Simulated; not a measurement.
# Ni2I2, PBE: a self-consistent calculation at fixed positions

Program: an electronic-structure code (development build), plane waves with its own PAW datasets. The cell is a known structure type with other elements put in, at an estimated volume, with no exact symmetry. It was generated, and needn't be a real material.

## Input

Lengths are in Å, energies in eV and positions fractional. Keys for the starting density, mixing and convergence are left out.

```yaml
crystal:
  lattice:
    - [0.028106, 6.14252, 5.994288]
    - [3.004667, 0.068883, 2.942314]
    - [2.957771, 2.969534, 0.115779]
  atoms:
    - { symbol: Ni, position: [0.0390025, 0.004066, 0.979079], spin: 1.93, spin_axis: [0.0, 0.0, 1.0] }
    - { symbol: I, position: [0.1190595, 0.269345, 0.28121] }
    - { symbol: Ni, position: [0.5390025, 0.004066, 0.979079], spin: 1.93, spin_axis: [0.96013, 0.0, -0.27956] }
    - { symbol: I, position: [0.6190595, 0.269345, 0.28121] }
kpoints:
  mp_grid: { grid: [3, 5, 5], shift: [0.5, 0.0, 0.0] }
magnetization:
  noncollinear: true
  spin_orbit: false
scf:
  occupations: { method: fermi_dirac }
hamiltonian:
  pseudopotentials: { kind: paw }
  xc: pbe
basis:
  ecutwfc: 420
```

## Result

The moments were held by a constraint that the input above leaves out: spin_locking {"lock_directions": true}.

- Free energy: -26704.3331 eV per cell, -6676.0833 eV per atom (its zero depends on the PAW datasets)
- Energy extrapolated to zero smearing: -26704.2470 eV per cell
- Valence electrons: 70
- k-points at the start of the run: 38
- Spin: spinor wavefunctions, with every site's spin moment under 0.01 μB

Electrons near each atom are the smooth valence density's integral over a sphere (radii in Å: Ni 1.38, I 1.40). The spheres may overlap, only waves up to 11 Å⁻¹ are summed, and the values aren't ionic charges.

| Atom | Electrons |
|---|---|
| Ni 1 | 17.67 |
| I 2 | 15.21 |
| Ni 3 | 17.67 |
| I 4 | 15.21 |

Long-wave Fourier components of the smooth valence density, as its integral over the cell times exp(-iG·r), in electrons:

| h k l | d, Å | Re | Im |
|---|---|---|---|
| 2 1 1 | 3.491 | 32.4 | 11.1 |
| 2 0 0 | 3.468 | 27.2 | -36.1 |
| 0 1 0 | 3.382 | 26.0 | -22.7 |
| 0 0 1 | 3.311 | 24.0 | -17.6 |
| 2 0 1 | 2.982 | 5.53 | -7.09 |
| 0 1 1 | 2.974 | 7.98 | 9.20 |
| 2 1 0 | 2.908 | 3.73 | -12.4 |
| 4 1 1 | 2.145 | 28.2 | -19.5 |
| 2 -1 0 | 2.118 | 33.4 | -7.21 |
| 2 2 1 | 2.101 | 33.0 | -13.6 |
| 2 1 2 | 2.093 | 33.6 | -11.2 |
| 2 0 -1 | 2.057 | 30.5 | -9.03 |
| 0 1 -1 | 2.024 | 34.1 | -2.38 |
| 4 0 1 | 1.826 | 13.3 | -3.21 |
